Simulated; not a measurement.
# HoNi2Te2, PBE: a self-consistent calculation at fixed positions

Program: an electronic-structure code (development build), plane waves with its own PAW datasets. The cell is a known structure type with other elements put in, then strained and with its atoms displaced. It was generated, and needn't be a real material.

## Input

Lengths are in Å, energies in eV and positions fractional. Keys for the starting density, mixing and convergence are left out.

```yaml
crystal:
  lattice:
    - [-0.002162, 4.331548, 0.004884]
    - [4.328641, -0.002162, -0.000142]
    - [2.163412, 2.158768, -5.245982]
  atoms:
    - { symbol: Ho, position: [0.964397, 0.019561, 0.009928] }
    - { symbol: Ni, position: [0.770039, 0.256465, 0.493004] }
    - { symbol: Ni, position: [0.254392, 0.747307, 0.50185] }
    - { symbol: Te, position: [0.356227, 0.388714, 0.254556] }
    - { symbol: Te, position: [0.626978, 0.583524, 0.73872] }
kpoints:
  mp_grid: { grid: [5, 5, 4], shift: [0.5, 0.0, 0.5] }
magnetization:
  spin_polarized: false
scf:
  occupations: { method: fermi_dirac }
  lower_state_search: "off"
hamiltonian:
  pseudopotentials: { kind: paw }
  xc: pbe
basis:
  ecutwfc: 420
```

## Result

- Free energy: -36958.0521 eV per cell, -7391.6104 eV per atom (its zero depends on the PAW datasets)
- Energy extrapolated to zero smearing: -36957.6917 eV per cell
- Valence electrons: 89
- k-points at the start of the run: 50
- Spin: not polarised

Electrons near each atom are the smooth valence density's integral over a sphere (radii in Å: Ho 1.40, Ni 1.38, Te 1.40). The spheres may overlap, only waves up to 11 Å⁻¹ are summed, and the values aren't ionic charges.

| Atom | Electrons |
|---|---|
| Ho 1 | 18.94 |
| Ni 2 | 17.90 |
| Ni 3 | 17.82 |
| Te 4 | 14.39 |
| Te 5 | 14.41 |

Long-wave Fourier components of the smooth valence density, as its integral over the cell times exp(-iG·r), in electrons:

| h k l | d, Å | Re | Im |
|---|---|---|---|
| 0 0 1 | 5.248 | -16.3 | -1.66 |
| 1 0 0 | 4.007 | 1.91 | 2.66 |
| 0 1 1 | 4.002 | 3.55 | -4.30 |
| 0 1 0 | 4.002 | -3.83 | -3.62 |
| 1 0 1 | 4.001 | -1.39 | 1.40 |
| 1 -1 0 | 3.063 | 3.92 | 5.88 |
| 1 1 1 | 3.060 | 4.85 | 5.58 |
| 1 0 -1 | 2.725 | 23.6 | 4.21 |
| 0 1 2 | 2.721 | 27.8 | -1.20 |
| 0 1 -1 | 2.721 | 24.6 | -0.13 |
| 1 0 2 | 2.719 | 24.9 | 2.44 |
| 1 -1 -1 | 2.648 | 32.1 | 3.14 |
| 1 1 0 | 2.646 | 39.5 | -0.80 |
| 1 -1 1 | 2.644 | 40.6 | 2.19 |

This state isn't known to be the ground state.
